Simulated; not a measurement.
# Cu2Ga2S4, r2SCAN: a self-consistent calculation at fixed positions

Program: an electronic-structure code (development build), plane waves with its own PAW datasets. The cell is disordered. It was generated, and needn't be a real material.

## Input

Lengths are in Å, energies in eV and positions fractional. Keys for the starting density, mixing and convergence are left out.

```yaml
crystal:
  lattice:
    - [5.837861, -0.118155, -0.320653]
    - [0.302282, 4.826209, 0.057914]
    - [-0.052742, 0.860755, 5.617803]
  atoms:
    - { symbol: Cu, position: [0.846307, 0.150875, 0.687194] }
    - { symbol: Cu, position: [0.479487, 0.670015, 0.475965] }
    - { symbol: Ga, position: [0.700087, 0.636829, 0.952125] }
    - { symbol: Ga, position: [0.270627, 0.350544, 0.868658] }
    - { symbol: S, position: [0.158536, 0.82377, 0.041761] }
    - { symbol: S, position: [0.56117, 0.205603, 0.26212] }
    - { symbol: S, position: [0.997269, 0.238423, 0.23122] }
    - { symbol: S, position: [0.950993, 0.671091, 0.447858] }
kpoints:
  mp_grid: { grid: [3, 4, 3], shift: [0.0, 0.0, 0.0] }
magnetization:
  spin_polarized: false
scf:
  occupations: { method: fermi_dirac }
  lower_state_search: "off"
hamiltonian:
  pseudopotentials: { kind: paw }
  xc: r2scan
basis:
  ecutwfc: 500
```

## Result

- Free energy: -24462.2543 eV per cell, -3057.7818 eV per atom (its zero depends on the PAW datasets)
- Energy extrapolated to zero smearing: -24462.1768 eV per cell
- Valence electrons: 88
- k-points at the start of the run: 19
- Spin: not polarised

Electrons near each atom are the smooth valence density's integral over a sphere (radii in Å: Cu 1.40, Ga 1.40, S 1.32). The spheres may overlap, only waves up to 11 Å⁻¹ are summed, and the values aren't ionic charges.

| Atom | Electrons |
|---|---|
| Cu 1 | 18.02 |
| Cu 2 | 17.98 |
| Ga 3 | 11.63 |
| Ga 4 | 11.70 |
| S 5 | 5.12 |
| S 6 | 5.13 |
| S 7 | 5.08 |
| S 8 | 5.08 |

Long-wave Fourier components of the smooth valence density, as the integral over the cell of the density times exp(-iG·r), in electrons:

| h k l | d, Å | Re | Im |
|---|---|---|---|
| 1 0 0 | 5.827 | -4.95 | 10.9 |
| 0 0 1 | 5.593 | -5.00 | 13.1 |
| 0 1 0 | 4.765 | -10.5 | -0.20 |
| 1 0 -1 | 4.194 | 14.7 | -12.1 |
| 0 1 1 | 3.966 | 9.46 | -4.91 |
| 1 0 1 | 3.893 | 0.70 | 2.36 |
| 1 1 0 | 3.789 | 14.4 | -11.3 |
| 1 -1 0 | 3.596 | 14.0 | 24.6 |
| 0 1 -1 | 3.362 | -15.7 | -9.08 |
| 1 -1 -1 | 3.291 | 23.9 | -24.4 |
| 1 1 1 | 3.266 | -22.7 | 12.0 |
| 1 1 -1 | 3.022 | -15.2 | 1.04 |
| 2 0 0 | 2.913 | -1.76 | 11.7 |
| 1 -1 1 | 2.814 | -4.31 | -13.3 |

This state isn't known to be the ground state.
